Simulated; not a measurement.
# FeS, r2SCAN: a self-consistent calculation at fixed positions

Program: an electronic-structure code (development build), plane waves with its own PAW datasets. The cell is a known structure type with other elements put in, then strained and with its atoms displaced. It was generated, and needn't be a real material.

## Input

Lengths are in Å, energies in eV and positions fractional. Keys for the starting density, mixing and convergence are left out.

```yaml
crystal:
  lattice:
    - [0.005575, 2.563461, 2.551451]
    - [2.560691, -0.007436, 2.564462]
    - [2.549704, 2.565485, 0.00355]
  atoms:
    - { symbol: Fe, position: [0.036531, 0.991786, 0.975512] }
    - { symbol: S, position: [0.468241, 0.490771, 0.576568] }
kpoints:
  mp_grid: { grid: [6, 6, 6], shift: [0.0, 0.0, 0.0] }
magnetization:
  spin_polarized: false
scf:
  occupations: { method: tetrahedron }
  lower_state_search: "off"
hamiltonian:
  pseudopotentials: { kind: paw }
  xc: r2scan
basis:
  ecutwfc: 500
```

## Result

- Free energy: -5390.8213 eV per cell, -2695.4106 eV per atom (its zero depends on the PAW datasets)
- Valence electrons: 22
- k-points at the start of the run: 112
- Spin: not polarised

Electrons near each atom are the smooth valence density's integral over a sphere (radii in Å: Fe 1.40, S 1.32). The spheres may overlap, only waves up to 11 Å⁻¹ are summed, and the values aren't ionic charges.

| Atom | Electrons |
|---|---|
| Fe 1 | 15.34 |
| S 2 | 5.38 |

Long-wave Fourier components of the smooth valence density, as the integral over the cell of the density times exp(-iG·r), in electrons:

| h k l | d, Å | Re | Im |
|---|---|---|---|
| 0 1 0 | 2.967 | 8.78 | 0.43 |
| 1 1 1 | 2.955 | 8.84 | 0.33 |
| 0 0 1 | 2.950 | 8.92 | 3.03 |
| 1 0 0 | 2.947 | 8.51 | -3.16 |
| 1 0 1 | 2.568 | 12.1 | -1.27 |
| 1 1 0 | 2.556 | 11.9 | -1.40 |
| 0 1 1 | 2.552 | 11.7 | 1.40 |
| 0 1 -1 | 1.815 | 8.00 | -0.58 |
| 1 -1 0 | 1.812 | 7.80 | -2.07 |
| 1 2 1 | 1.812 | 8.10 | 0.14 |
| 1 1 2 | 1.808 | 7.88 | 0.74 |
| 2 1 1 | 1.808 | 7.84 | -1.93 |
| 1 0 -1 | 1.800 | 7.33 | -2.61 |
| 1 -1 1 | 1.550 | 6.22 | -0.84 |

This state isn't known to be the ground state. Spin polarisation was switched off, and a magnetic state may lie much lower.
